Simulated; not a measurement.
# Te2, PBE: a self-consistent calculation at fixed positions

Program: an electronic-structure code (development build), plane waves with its own PAW datasets. The cell is a known structure type with other elements put in, at an estimated volume. It was generated, and needn't be a real material.

## Input

Lengths are in Å, energies in eV and positions fractional. Keys for the starting density, mixing and convergence are left out.

```yaml
crystal:
  lattice:
    - [1.82102, 3.154097, 0.0]
    - [-1.82102, 3.154097, 0.0]
    - [0.0, 0.0, 5.763491]
  atoms:
    - { symbol: Te, position: [0.33333, 0.33334, 0.25] }
    - { symbol: Te, position: [0.66666, 0.66667, 0.75] }
kpoints:
  mp_grid: { grid: [6, 6, 3], shift: [0.0, 0.0, 0.5] }
magnetization:
  spin_polarized: false
scf:
  occupations: { method: fermi_dirac, width: 0.0509 }
  lower_state_search: "off"
hamiltonian:
  pseudopotentials: { kind: paw }
  xc: pbe
basis:
  ecutwfc: 420
```

## Result

- Free energy: -13958.8630 eV per cell, -6979.4315 eV per atom (its zero depends on the PAW datasets)
- Energy extrapolated to zero smearing: -13958.8532 eV per cell
- Valence electrons: 32
- k-points at the start of the run: 14
- Spin: not polarised

Electrons near each atom are the smooth valence density's integral over a sphere (radii in Å: Te 1.40). The spheres may overlap, only waves up to 11 Å⁻¹ are summed, and the values aren't ionic charges.

| Atom | Electrons |
|---|---|
| Te 1 | 13.82 |
| Te 2 | 13.82 |

Long-wave Fourier components of the smooth valence density, as its integral over the cell times exp(-iG·r), in electrons:

| h k l | d, Å | Re | Im |
|---|---|---|---|
| 0 1 0 | 3.154 | -9.68 | 0.00 |
| 1 1 0 | 3.154 | -9.68 | 0.00 |
| 1 0 0 | 3.154 | -9.68 | 0.00 |
| 0 0 2 | 2.882 | -18.0 | 0.00 |
| 0 1 1 | 2.767 | -15.0 | 0.00 |
| 0 1 -1 | 2.767 | 15.0 | 0.00 |
| 1 1 1 | 2.767 | 15.0 | 0.00 |
| 1 1 -1 | 2.767 | -15.0 | 0.00 |
| 1 0 1 | 2.767 | -15.0 | 0.00 |
| 1 0 -1 | 2.767 | 15.0 | 0.00 |
| 0 1 2 | 2.127 | 6.48 | 0.00 |
| 0 1 -2 | 2.127 | 6.48 | 0.00 |
| 1 0 2 | 2.127 | 6.48 | 0.00 |
| 1 0 -2 | 2.127 | 6.48 | 0.00 |

This state isn't known to be the ground state.
